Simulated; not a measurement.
# Sc3RhC4, PBE with spin-orbit coupling: a self-consistent calculation at fixed positions

Program: an electronic-structure code (development build), plane waves with its own PAW datasets. The cell is a known structure type with other elements put in, then strained and with its atoms displaced. It was generated, and needn't be a real material.

## Input

Lengths are in Å, energies in eV and positions fractional. Keys for the starting density, mixing and convergence are left out.

```yaml
crystal:
  lattice:
    - [0.000893, 4.623101, -0.023824]
    - [3.276826, 0.000663, 0.110546]
    - [1.433573, 2.344743, -6.435234]
  atoms:
    - { symbol: Sc, position: [0.455386, 0.991193, 0.996712] }
    - { symbol: Sc, position: [0.207995, 0.151492, 0.618219] }
    - { symbol: Sc, position: [0.80284, 0.825685, 0.363853] }
    - { symbol: Rh, position: [0.981286, 0.498664, 0.004262] }
    - { symbol: C, position: [0.510394, 0.373018, 0.247716] }
    - { symbol: C, position: [0.217761, 0.401275, 0.244462] }
    - { symbol: C, position: [0.484885, 0.641557, 0.74725] }
    - { symbol: C, position: [0.779022, 0.602383, 0.771405] }
kpoints:
  mp_grid: { grid: [4, 6, 3], shift: [0.0, 0.0, 0.5] }
magnetization:
  noncollinear: true
  spin_orbit: true
scf:
  occupations: { method: fermi_dirac }
hamiltonian:
  pseudopotentials: { kind: paw_fr }
  xc: pbe
basis:
  ecutwfc: 420
```

## Result

- Free energy: -13818.9951 eV per cell, -1727.3744 eV per atom (its zero depends on the PAW datasets)
- Energy extrapolated to zero smearing: -13818.9414 eV per cell
- Valence electrons: 66
- k-points at the start of the run: 38
- Spin: spinor wavefunctions, with every site's spin moment under 0.01 μB

Electrons near each atom are the smooth valence density's integral over a sphere (radii in Å: Sc 1.40, Rh 1.40, C 1.06). The spheres may overlap, only waves up to 11 Å⁻¹ are summed, and the values aren't ionic charges.

| Atom | Electrons |
|---|---|
| Sc 1 | 10.03 |
| Sc 2 | 9.65 |
| Sc 3 | 9.69 |
| Rh 4 | 16.49 |
| C 5 | 4.18 |
| C 6 | 4.20 |
| C 7 | 4.07 |
| C 8 | 4.07 |

Long-wave Fourier components of the smooth valence density, as its integral over the cell times exp(-iG·r), in electrons:

| h k l | d, Å | Re | Im |
|---|---|---|---|
| 0 0 1 | 6.468 | 12.2 | -0.98 |
| 1 0 1 | 4.367 | 8.09 | -0.81 |
| 1 0 0 | 4.339 | 5.35 | -0.94 |
| 0 0 2 | 3.234 | 7.61 | -0.04 |
| 0 1 0 | 3.222 | -4.96 | 1.00 |
| 1 0 2 | 3.169 | -4.67 | -2.00 |
| 1 0 -1 | 3.137 | -2.52 | 1.29 |
| 0 1 1 | 3.124 | -8.02 | 1.49 |
| 0 1 -1 | 2.692 | -9.63 | -0.44 |
| 1 1 1 | 2.672 | 1.87 | -2.04 |
| 1 -1 0 | 2.669 | 0.05 | -3.28 |
| 0 1 2 | 2.528 | -7.61 | -1.12 |
| 1 -1 1 | 2.521 | -19.1 | -2.16 |
| 1 1 0 | 2.512 | -21.2 | -3.23 |

This state isn't known to be the ground state.
